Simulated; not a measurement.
# Hg4Br4S4Cu4, PBE: a self-consistent calculation at fixed positions

Program: an electronic-structure code (development build), plane waves with its own PAW datasets. The cell is disordered. It was generated, and needn't be a real material.

## Input

Lengths are in Å, energies in eV and positions fractional. Keys for the starting density, mixing and convergence are left out.

```yaml
crystal:
  lattice:
    - [6.868795, 0.136361, 1.183242]
    - [-0.928516, 7.234087, 1.08805]
    - [-0.87902, 0.525218, 7.757374]
  atoms:
    - { symbol: Hg, position: [0.98278, 0.186324, 0.941399] }
    - { symbol: Hg, position: [0.115931, 0.414992, 0.271031] }
    - { symbol: Br, position: [0.685323, 0.3229, 0.415211] }
    - { symbol: Br, position: [0.948844, 0.868803, 0.76308] }
    - { symbol: Hg, position: [0.262775, 0.883565, 0.996402] }
    - { symbol: Hg, position: [0.919032, 0.014122, 0.378963] }
    - { symbol: S, position: [0.274568, 0.931489, 0.524056] }
    - { symbol: S, position: [0.635856, 0.512855, 0.070959] }
    - { symbol: S, position: [0.372267, 0.14981, 0.198692] }
    - { symbol: S, position: [0.55981, 0.819464, 0.722713] }
    - { symbol: Br, position: [0.279878, 0.255405, 0.642284] }
    - { symbol: Br, position: [0.636572, 0.342269, 0.786933] }
    - { symbol: Cu, position: [0.434529, 0.62552, 0.426284] }
    - { symbol: Cu, position: [0.667136, 0.888467, 0.115429] }
    - { symbol: Cu, position: [0.288282, 0.512258, 0.88938] }
    - { symbol: Cu, position: [0.002654, 0.546472, 0.602441] }
kpoints:
  mp_grid: { grid: [3, 3, 3], shift: [0.5, 0.5, 0.5] }
magnetization:
  spin_polarized: false
scf:
  occupations: { method: gaussian, width: 0.0123 }
  lower_state_search: "off"
hamiltonian:
  pseudopotentials: { kind: paw }
  xc: pbe
basis:
  ecutwfc: 420
```

## Result

- Free energy: -96486.4309 eV per cell, -6030.4019 eV per atom (its zero depends on the PAW datasets)
- Energy extrapolated to zero smearing: -96486.4309 eV per cell
- Valence electrons: 208
- k-points at the start of the run: 14
- Spin: not polarised

Electrons near each atom are the smooth valence density's integral over a sphere (radii in Å: Hg 1.40, Br 1.40, S 1.32, Cu 1.40). The spheres may overlap, only waves up to 11 Å⁻¹ are summed, and the values aren't ionic charges.

| Atom | Electrons |
|---|---|
| Hg 1 | 18.47 |
| Hg 2 | 18.48 |
| Br 3 | 5.94 |
| Br 4 | 5.99 |
| Hg 5 | 18.42 |
| Hg 6 | 18.46 |
| S 7 | 4.95 |
| S 8 | 4.90 |
| S 9 | 4.94 |
| S 10 | 4.95 |
| Br 11 | 6.01 |
| Br 12 | 5.96 |
| Cu 13 | 17.91 |
| Cu 14 | 17.94 |
| Cu 15 | 17.97 |
| Cu 16 | 17.91 |

Long-wave Fourier components of the smooth valence density, as its integral over the cell times exp(-iG·r), in electrons:

| h k l | d, Å | Re | Im |
|---|---|---|---|
| 0 0 1 | 7.598 | 9.82 | -9.24 |
| 0 1 0 | 7.150 | -8.26 | 6.52 |
| 1 0 0 | 6.927 | 19.9 | -25.6 |
| 0 1 1 | 5.940 | 22.4 | -18.3 |
| 1 0 1 | 5.334 | 2.73 | -2.95 |
| 1 -1 0 | 5.232 | 3.10 | 56.1 |
| 1 0 -1 | 4.928 | -17.6 | -14.0 |
| 1 1 0 | 4.753 | 9.03 | -0.71 |
| 0 1 -1 | 4.692 | 23.1 | 11.5 |
| 1 -1 -1 | 4.549 | -22.3 | 20.4 |
| 1 1 1 | 4.471 | -2.58 | -5.09 |
| 1 -1 1 | 4.103 | 22.5 | 0.16 |
| 0 0 2 | 3.799 | 23.7 | 21.2 |
| 0 1 2 | 3.733 | 28.0 | 8.20 |

This state isn't known to be the ground state.
